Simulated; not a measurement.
# Ca2IrNiO6, a composed functional: a self-consistent calculation at fixed positions

Program: an electronic-structure code (development build), plane waves with its own PAW datasets. The cell is a crystal's, with a point defect. It was generated, and needn't be a real material.

## Input

Lengths are in Å, energies in eV and positions fractional. Keys for the starting density, mixing and convergence are left out.

```yaml
crystal:
  lattice:
    - [3.009158, -0.090817, -0.064371]
    - [1.647644, -4.72543, 0.100294]
    - [0.149814, 0.195725, -7.026347]
  atoms:
    - { symbol: Ca, position: [0.222221, 0.478084, 0.756226] }
    - { symbol: Ca, position: [0.67386, 0.509716, 0.261628] }
    - { symbol: Ir, position: [0.023005, 0.987812, 0.990217] }
    - { symbol: Ni, position: [0.876983, 0.023854, 0.507606] }
    - { symbol: O, position: [0.960413, 0.126307, 0.740891] }
    - { symbol: O, position: [0.0759, 0.905141, 0.24693] }
    - { symbol: O, position: [0.715359, 0.725697, 0.959244] }
    - { symbol: O, position: [0.392951, 0.21731, 0.430842] }
    - { symbol: O, position: [0.32672, 0.2598, 0.050595] }
    - { symbol: O, position: [0.652776, 0.706585, 0.539331] }
kpoints:
  mp_grid: { grid: [4, 3, 2], shift: [0, 0, 0] }
magnetization:
  spin_polarized: false
scf:
  occupations: { method: fermi_dirac }
hamiltonian:
  pseudopotentials: { kind: paw }
  xc:
    exchange: pbe
    correlation: pbe
    exx: { coeff: 0.215, omega: 0.32 }
basis:
  ecutwfc: 420
```

## Result

The hybrid ran on the mesh above. Its free energy and density were then corrected to a 6×4×3 mesh, by adding the change that a PBE run showed between the two meshes.

- Free energy: -24810.2976 eV per cell, -2481.0298 eV per atom (its zero depends on the PAW datasets)
- Valence electrons: 91
- k-points at the start of the run: 14
- Spin: not polarised

Electrons near each atom are the smooth valence density's integral over a sphere (radii in Å: Ca 1.40, Ir 1.40, Ni 1.38, O 0.95). The spheres may overlap, only waves up to 11 Å⁻¹ are summed, and the values aren't ionic charges.

| Atom | Electrons |
|---|---|
| Ca 1 | 8.99 |
| Ca 2 | 8.88 |
| Ir 3 | 17.12 |
| Ni 4 | 19.49 |
| O 5 | 5.89 |
| O 6 | 5.82 |
| O 7 | 5.89 |
| O 8 | 5.89 |
| O 9 | 5.82 |
| O 10 | 5.66 |

Long-wave Fourier components of the smooth valence density, as its integral over the cell times exp(-iG·r), in electrons:

| h k l | d, Å | Re | Im |
|---|---|---|---|
| 0 0 1 | 7.013 | -2.08 | 0.38 |
| 0 1 0 | 4.668 | 20.3 | -2.80 |
| 0 1 -1 | 3.994 | -4.98 | 3.19 |
| 0 1 1 | 3.786 | -1.69 | 2.94 |
| 0 0 2 | 3.506 | 18.5 | 1.56 |
| 1 1 0 | 2.912 | 14.7 | 5.59 |
| 0 1 -2 | 2.885 | 25.1 | 1.75 |
| 1 0 0 | 2.808 | 15.9 | 7.51 |
| 0 1 2 | 2.728 | 23.9 | 0.24 |
| 1 1 1 | 2.714 | -7.88 | -8.46 |
| 1 1 -1 | 2.665 | 0.70 | -3.59 |
| 1 0 1 | 2.662 | 4.35 | -5.48 |
| 1 0 -1 | 2.554 | -0.13 | -16.4 |
| 0 0 3 | 2.338 | -2.41 | 1.52 |

This state isn't known to be the ground state.
